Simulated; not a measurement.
# Sn5Ti5Pt5, PBE: a self-consistent calculation at fixed positions

Program: an electronic-structure code (development build), plane waves with its own PAW datasets. The cell is a slab in vacuum. It was generated, and needn't be a real material.

## Input

Lengths are in Å, energies in eV and positions fractional. Keys for the starting density, mixing and convergence are left out.

```yaml
crystal:
  lattice:
    - [4.448836, 0.0, 0.0]
    - [2.214177, -3.85072, 0.0]
    - [0.0, 0.0, 28.096874]
  atoms:
    - { symbol: Sn, position: [0.726327, 0.755218, 0.096947] }
    - { symbol: Sn, position: [0.048442, 0.049857, 0.225289] }
    - { symbol: Sn, position: [0.300687, 0.448685, 0.35299] }
    - { symbol: Sn, position: [0.617281, 0.760726, 0.476976] }
    - { symbol: Sn, position: [0.963066, 0.082568, 0.613693] }
    - { symbol: Ti, position: [0.052035, 0.062604, 0.029563] }
    - { symbol: Ti, position: [0.36342, 0.416861, 0.153532] }
    - { symbol: Ti, position: [0.667855, 0.772785, 0.285785] }
    - { symbol: Ti, position: [0.988148, 0.082842, 0.41592] }
    - { symbol: Ti, position: [0.304806, 0.441164, 0.550354] }
    - { symbol: Pt, position: [0.443079, 0.381207, 0.062126] }
    - { symbol: Pt, position: [0.750447, 0.72794, 0.192112] }
    - { symbol: Pt, position: [0.994191, 0.092107, 0.3185] }
    - { symbol: Pt, position: [0.346309, 0.394391, 0.455749] }
    - { symbol: Pt, position: [0.616406, 0.746987, 0.581106] }
kpoints:
  mp_grid: { grid: [5, 5, 1], shift: [0.0, 0.0, 0.0] }
magnetization:
  spin_polarized: false
scf:
  occupations: { method: fermi_dirac }
  lower_state_search: "off"
hamiltonian:
  pseudopotentials: { kind: paw }
  xc: pbe
basis:
  ecutwfc: 420
```

## Result

- Free energy: -105241.9198 eV per cell, -7016.1280 eV per atom (its zero depends on the PAW datasets)
- Energy extrapolated to zero smearing: -105241.8385 eV per cell
- Valence electrons: 220
- k-points at the start of the run: 13
- Spin: not polarised

Electrons near each atom are the smooth valence density's integral over a sphere (radii in Å: Sn 1.40, Ti 1.40, Pt 1.40). The spheres may overlap, only waves up to 11 Å⁻¹ are summed, and the values aren't ionic charges.

| Atom | Electrons |
|---|---|
| Sn 1 | 12.44 |
| Sn 2 | 12.44 |
| Sn 3 | 12.36 |
| Sn 4 | 12.46 |
| Sn 5 | 12.25 |
| Ti 6 | 10.61 |
| Ti 7 | 10.78 |
| Ti 8 | 10.79 |
| Ti 9 | 10.71 |
| Ti 10 | 10.78 |
| Pt 11 | 17.13 |
| Pt 12 | 17.20 |
| Pt 13 | 17.19 |
| Pt 14 | 17.23 |
| Pt 15 | 17.07 |

Long-wave Fourier components of the smooth valence density, as the integral over the cell of the density times exp(-iG·r), in electrons:

| h k l | d, Å | Re | Im |
|---|---|---|---|
| 0 0 1 | 28.097 | -42.2 | -87.5 |
| 0 0 2 | 14.048 | 26.4 | -36.7 |
| 0 0 3 | 9.366 | -6.80 | -0.99 |
| 0 0 4 | 7.024 | -7.85 | -30.0 |
| 0 0 5 | 5.619 | 12.9 | -16.3 |
| 0 0 6 | 4.683 | -12.9 | 1.96 |
| 0 0 7 | 4.014 | -0.71 | -55.1 |
| 1 0 0 | 3.857 | -5.61 | 4.10 |
| 0 1 0 | 3.851 | -0.66 | 4.13 |
| 1 1 0 | 3.848 | 2.81 | 4.48 |
| 1 0 1 | 3.821 | 4.61 | 0.17 |
| 1 0 -1 | 3.821 | -0.75 | 13.7 |
| 0 1 1 | 3.815 | 1.78 | -3.06 |
| 0 1 -1 | 3.815 | -0.71 | -0.49 |

This state isn't known to be the ground state.
